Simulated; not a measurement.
# N8Ni4, a composed functional: a self-consistent calculation at fixed positions

Program: an electronic-structure code (development build), plane waves with its own PAW datasets. The cell is a known structure type with other elements put in, then strained and with its atoms displaced. It was generated, and needn't be a real material.

## Input

Lengths are in Å, energies in eV and positions fractional. Keys for the starting density, mixing and convergence are left out.

```yaml
crystal:
  lattice:
    - [4.369991, 0.023368, 0.036141]
    - [0.03004, 5.516048, 0.033297]
    - [-1.011515, 0.020262, 4.262879]
  atoms:
    - { symbol: "N", position: [0.005813, 0.084169, 0.269313] }
    - { symbol: "N", position: [0.972058, 0.588163, 0.222535] }
    - { symbol: "N", position: [0.985582, 0.91052, 0.731253] }
    - { symbol: "N", position: [0.01485, 0.419151, 0.764459] }
    - { symbol: "N", position: [0.544045, 0.330089, 0.253948] }
    - { symbol: "N", position: [0.455488, 0.840266, 0.247393] }
    - { symbol: "N", position: [0.456751, 0.66032, 0.728034] }
    - { symbol: "N", position: [0.534959, 0.1766, 0.775309] }
    - { symbol: Ni, position: [0.242055, 0.617816, 0.997996] }
    - { symbol: Ni, position: [0.75998, 0.125545, 0.5028] }
    - { symbol: Ni, position: [0.759579, 0.371264, 0.991462] }
    - { symbol: Ni, position: [0.246958, 0.870937, 0.500267] }
kpoints:
  mp_grid: { grid: [4, 3, 4], shift: [0.0, 0.5, 0.0] }
magnetization:
  spin_polarized: false
scf:
  occupations: { method: fermi_dirac }
  lower_state_search: "off"
hamiltonian:
  pseudopotentials: { kind: paw }
  xc: { exchange: { slater: 0.77, pbe: 0.23 }, correlation: lyp }
basis:
  ecutwfc: 420
```

## Result

- Free energy: -26010.9267 eV per cell, -2167.5772 eV per atom (its zero depends on the PAW datasets)
- Energy extrapolated to zero smearing: -26010.7609 eV per cell
- Valence electrons: 112
- k-points at the start of the run: 26
- Spin: not polarised

Electrons near each atom are the smooth valence density's integral over a sphere (radii in Å: N 1.02, Ni 1.38). The spheres may overlap, only waves up to 11 Å⁻¹ are summed, and the values aren't ionic charges.

| Atom | Electrons |
|---|---|
| N 1 | 4.95 |
| N 2 | 4.89 |
| N 3 | 4.93 |
| N 4 | 4.97 |
| N 5 | 4.98 |
| N 6 | 4.97 |
| N 7 | 4.99 |
| N 8 | 4.96 |
| Ni 9 | 20.29 |
| Ni 10 | 20.45 |
| Ni 11 | 20.77 |
| Ni 12 | 20.70 |

Long-wave Fourier components of the smooth valence density, as its integral over the cell times exp(-iG·r), in electrons:

| h k l | d, Å | Re | Im |
|---|---|---|---|
| 0 1 0 | 5.516 | -0.78 | -0.61 |
| 0 0 1 | 4.271 | 0.12 | 1.27 |
| 1 0 0 | 4.260 | 3.40 | 0.30 |
| 1 0 -1 | 3.421 | 0.55 | 0.12 |
| 0 1 1 | 3.397 | -40.3 | -2.67 |
| 1 1 0 | 3.393 | 42.3 | 0.65 |
| 0 1 -1 | 3.357 | -41.2 | -0.37 |
| 1 -1 0 | 3.350 | -42.4 | 0.70 |
| 1 1 -1 | 2.909 | -1.56 | 0.57 |
| 1 -1 -1 | 2.906 | -0.75 | -0.24 |
| 0 2 0 | 2.758 | -0.48 | 0.12 |
| 1 0 1 | 2.727 | 0.23 | 0.35 |
| 1 1 1 | 2.461 | -5.94 | 2.11 |
| 1 -1 1 | 2.429 | -4.63 | -1.04 |

This state isn't known to be the ground state.
